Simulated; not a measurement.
# O6F2K6C2, r2SCAN: a self-consistent calculation at fixed positions

Program: an electronic-structure code (development build), plane waves with its own PAW datasets. The cell matches entry 7222940 of the Crystallography Open Database, at 1.034 times its volume per atom.

## Input

Lengths are in Å, energies in eV and positions fractional. Keys for the starting density, mixing and convergence are left out.

```yaml
crystal:
  lattice:
    - [3.751022, 2.165653, 5.525761]
    - [-3.751022, 2.165653, 5.525761]
    - [0.0, -4.331305, 5.525761]
  atoms:
    - { symbol: O, position: [0.9237, 0.75, 0.5763] }
    - { symbol: O, position: [0.5763, 0.9237, 0.75] }
    - { symbol: O, position: [0.75, 0.5763, 0.9237] }
    - { symbol: O, position: [0.0763, 0.25, 0.4237] }
    - { symbol: O, position: [0.4237, 0.0763, 0.25] }
    - { symbol: O, position: [0.25, 0.4237, 0.0763] }
    - { symbol: F, position: [0.0, 0.0, 0.0] }
    - { symbol: F, position: [0.5, 0.5, 0.5] }
    - { symbol: K, position: [0.3169, 0.75, 0.1831] }
    - { symbol: K, position: [0.1831, 0.3169, 0.75] }
    - { symbol: K, position: [0.75, 0.1831, 0.3169] }
    - { symbol: K, position: [0.6831, 0.25, 0.8169] }
    - { symbol: K, position: [0.8169, 0.6831, 0.25] }
    - { symbol: K, position: [0.25, 0.8169, 0.6831] }
    - { symbol: C, position: [0.75, 0.75, 0.75] }
    - { symbol: C, position: [0.25, 0.25, 0.25] }
kpoints:
  mp_grid: { grid: [3, 3, 3], shift: [0.5, 0.5, 0.5] }
magnetization:
  spin_polarized: false
scf:
  occupations: { method: methfessel_paxton, width: 0.0106 }
  lower_state_search: "off"
hamiltonian:
  pseudopotentials: { kind: paw }
  xc: r2scan
basis:
  ecutwfc: 500
```

## Result

- Free energy: -14802.3819 eV per cell, -925.1489 eV per atom (its zero depends on the PAW datasets)
- Energy extrapolated to zero smearing: -14802.3819 eV per cell
- Valence electrons: 112
- k-points at the start of the run: 6
- Spin: not polarised

Electrons near each atom are the smooth valence density's integral over a sphere (radii in Å: O 0.95, F 0.96, K 1.40, C 1.06). The spheres may overlap, only waves up to 11 Å⁻¹ are summed, and the values aren't ionic charges.

| Atom | Electrons |
|---|---|
| O 1 | 5.94 |
| O 2 | 5.94 |
| O 3 | 5.94 |
| O 4 | 5.94 |
| O 5 | 5.94 |
| O 6 | 5.94 |
| F 7 | 6.73 |
| F 8 | 6.73 |
| K 9 | 7.85 |
| K 10 | 7.85 |
| K 11 | 7.85 |
| K 12 | 7.85 |
| K 13 | 7.85 |
| K 14 | 7.85 |
| C 15 | 5.78 |
| C 16 | 5.78 |

Long-wave Fourier components of the smooth valence density, as the integral over the cell of the density times exp(-iG·r), in electrons:

| h k l | d, Å | Re | Im |
|---|---|---|---|
| 1 0 1 | 5.113 | -2.56 | 0.00 |
| 1 1 0 | 5.113 | -2.56 | 0.00 |
| 0 1 1 | 5.113 | -2.56 | 0.00 |
| 1 -1 0 | 3.751 | 6.61 | 0.00 |
| 1 0 -1 | 3.751 | 6.61 | 0.00 |
| 0 1 -1 | 3.751 | 6.61 | 0.00 |
| 2 1 1 | 3.494 | 26.4 | 0.00 |
| 1 2 1 | 3.494 | 26.4 | 0.00 |
| 1 1 2 | 3.494 | 26.4 | 0.00 |
| 2 0 1 | 3.103 | 7.43 | 0.00 |
| 2 1 0 | 3.103 | -7.43 | 0.00 |
| 0 2 1 | 3.103 | -7.43 | 0.00 |
| 1 2 0 | 3.103 | 7.43 | 0.00 |
| 0 1 2 | 3.103 | 7.43 | 0.00 |

This state isn't known to be the ground state.
